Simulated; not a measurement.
# ClBi4O8YbLuBr, PBE: a self-consistent calculation at fixed positions

Program: an electronic-structure code (development build), plane waves with its own PAW datasets. The cell is a stack of two films. It was generated, and needn't be a real material.

## Input

Lengths are in Å, energies in eV and positions fractional. Keys for the starting density, mixing and convergence are left out.

```yaml
crystal:
  lattice:
    - [3.922974, 0.052521, -0.037682]
    - [-0.052521, -3.968038, -0.068451]
    - [-0.184926, 0.335929, 19.071666]
  atoms:
    - { symbol: Cl, position: [0.445405, 0.55701, 0.135722] }
    - { symbol: Bi, position: [0.910846, 0.002238, 0.246174] }
    - { symbol: Bi, position: [0.934862, 0.013373, 0.029335] }
    - { symbol: O, position: [0.424815, 0.0206, 0.306404] }
    - { symbol: O, position: [0.904899, 0.478192, 0.304583] }
    - { symbol: O, position: [0.439319, 0.005191, 0.447326] }
    - { symbol: O, position: [0.945904, 0.53669, 0.44772] }
    - { symbol: Yb, position: [0.441557, 0.540275, 0.375183] }
    - { symbol: Lu, position: [0.202652, 0.029789, 0.78368] }
    - { symbol: Bi, position: [0.674183, 0.520383, 0.640181] }
    - { symbol: Bi, position: [0.690766, 0.494678, 0.910292] }
    - { symbol: O, position: [0.213197, 0.546708, 0.710656] }
    - { symbol: O, position: [0.665723, 0.019861, 0.713777] }
    - { symbol: O, position: [0.216417, 0.523592, 0.848975] }
    - { symbol: O, position: [0.663453, 0.046643, 0.853421] }
    - { symbol: Br, position: [0.195336, 0.036541, 0.530964] }
kpoints:
  mp_grid: { grid: [5, 5, 1], shift: [0.5, 0.5, 0.5] }
magnetization:
  spin_polarized: false
scf:
  occupations: { method: fermi_dirac }
  lower_state_search: "off"
hamiltonian:
  pseudopotentials: { kind: paw }
  xc: pbe
basis:
  ecutwfc: 420
```

## Result

- Free energy: -86516.5040 eV per cell, -5407.2815 eV per atom (its zero depends on the PAW datasets)
- Energy extrapolated to zero smearing: -86516.2859 eV per cell
- Valence electrons: 171
- k-points at the start of the run: 13
- Spin: not polarised

Electrons near each atom are the smooth valence density's integral over a sphere (radii in Å: Cl 1.28, Bi 1.40, O 0.95, Yb 1.40, Lu 1.40, Br 1.40). The spheres may overlap, only waves up to 11 Å⁻¹ are summed, and the values aren't ionic charges.

| Atom | Electrons |
|---|---|
| Cl 1 | 6.13 |
| Bi 2 | 12.68 |
| Bi 3 | 12.66 |
| O 4 | 5.65 |
| O 5 | 5.66 |
| O 6 | 5.53 |
| O 7 | 5.40 |
| Yb 8 | 21.98 |
| Lu 9 | 22.91 |
| Bi 10 | 12.54 |
| Bi 11 | 12.86 |
| O 12 | 5.60 |
| O 13 | 5.59 |
| O 14 | 5.66 |
| O 15 | 5.71 |
| Br 16 | 6.12 |

Long-wave Fourier components of the smooth valence density, as its integral over the cell times exp(-iG·r), in electrons:

| h k l | d, Å | Re | Im |
|---|---|---|---|
| 0 0 1 | 19.060 | -7.00 | 11.4 |
| 0 0 2 | 9.530 | -27.8 | 37.5 |
| 0 0 3 | 6.353 | 11.7 | -18.0 |
| 0 0 4 | 4.765 | -3.82 | -8.63 |
| 0 1 0 | 3.965 | 0.80 | 1.53 |
| 1 0 0 | 3.921 | -8.67 | -4.47 |
| 0 1 -1 | 3.910 | 11.9 | -16.4 |
| 1 0 -1 | 3.856 | 8.48 | 5.70 |
| 0 1 1 | 3.855 | 23.9 | 6.25 |
| 1 0 1 | 3.826 | 26.4 | 13.2 |
| 0 0 5 | 3.812 | 7.51 | -8.05 |
| 0 1 -2 | 3.708 | -16.7 | 12.7 |
| 1 0 -2 | 3.652 | -14.9 | 29.1 |
| 0 1 2 | 3.616 | -15.2 | -7.55 |

This state isn't known to be the ground state.
